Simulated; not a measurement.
# Al2LiPd, a composed functional: a self-consistent calculation at fixed positions

Program: an electronic-structure code (development build), plane waves with its own PAW datasets. The cell is strained, with displaced atoms. It was generated, and needn't be a real material.

## Input

Lengths are in Å, energies in eV and positions fractional. Keys for the starting density, mixing and convergence are left out.

```yaml
crystal:
  lattice:
    - [0.016856, 3.063038, 3.039525]
    - [3.033878, -0.015035, 3.071415]
    - [3.002213, 3.063264, 0.01663]
  atoms:
    - { symbol: Al, position: [0.25943, 0.287809, 0.217304] }
    - { symbol: Al, position: [0.663063, 0.765499, 0.82257] }
    - { symbol: Li, position: [0.967906, 0.046581, 0.04505] }
    - { symbol: Pd, position: [0.409892, 0.505017, 0.477641] }
kpoints:
  mp_grid: { grid: [5, 5, 5], shift: [0.5, 0.5, 0.5] }
magnetization:
  spin_polarized: false
scf:
  occupations: { method: gaussian, width: 0.159 }
  lower_state_search: "off"
hamiltonian:
  pseudopotentials: { kind: paw }
  xc: { exchange: { slater: 0.83, rpw86: 0.17 }, correlation: vwn5 }
basis:
  ecutwfc: 420
```

## Result

- Free energy: -8130.3708 eV per cell, -2032.5927 eV per atom (its zero depends on the PAW datasets)
- Energy extrapolated to zero smearing: -8130.3678 eV per cell
- Valence electrons: 27
- k-points at the start of the run: 63
- Spin: not polarised

Electrons near each atom are the smooth valence density's integral over a sphere (radii in Å: Al 1.40, Li 1.40, Pd 1.40). The spheres may overlap, only waves up to 11 Å⁻¹ are summed, and the values aren't ionic charges.

| Atom | Electrons |
|---|---|
| Al 1 | 2.44 |
| Al 2 | 2.37 |
| Li 3 | 3.24 |
| Pd 4 | 17.70 |

Long-wave Fourier components of the smooth valence density, as its integral over the cell times exp(-iG·r), in electrons:

| h k l | d, Å | Re | Im |
|---|---|---|---|
| 0 1 0 | 3.543 | -11.2 | -0.19 |
| 1 1 1 | 3.520 | -8.15 | -9.01 |
| 0 0 1 | 3.494 | -10.3 | -2.52 |
| 1 0 0 | 3.494 | -9.48 | -6.72 |
| 1 0 1 | 3.071 | 9.77 | 7.46 |
| 1 1 0 | 3.047 | 11.0 | 5.78 |
| 0 1 1 | 3.009 | 12.2 | 0.57 |
| 0 1 -1 | 2.168 | 9.45 | -1.43 |
| 1 2 1 | 2.158 | 7.53 | 3.95 |
| 2 1 1 | 2.158 | 3.99 | 7.39 |
| 1 -1 0 | 2.154 | 7.97 | 5.24 |
| 1 1 2 | 2.144 | 6.50 | 4.91 |
| 1 0 -1 | 2.124 | 8.45 | 3.88 |
| 1 -1 1 | 1.855 | -3.37 | -4.12 |

This state isn't known to be the ground state.
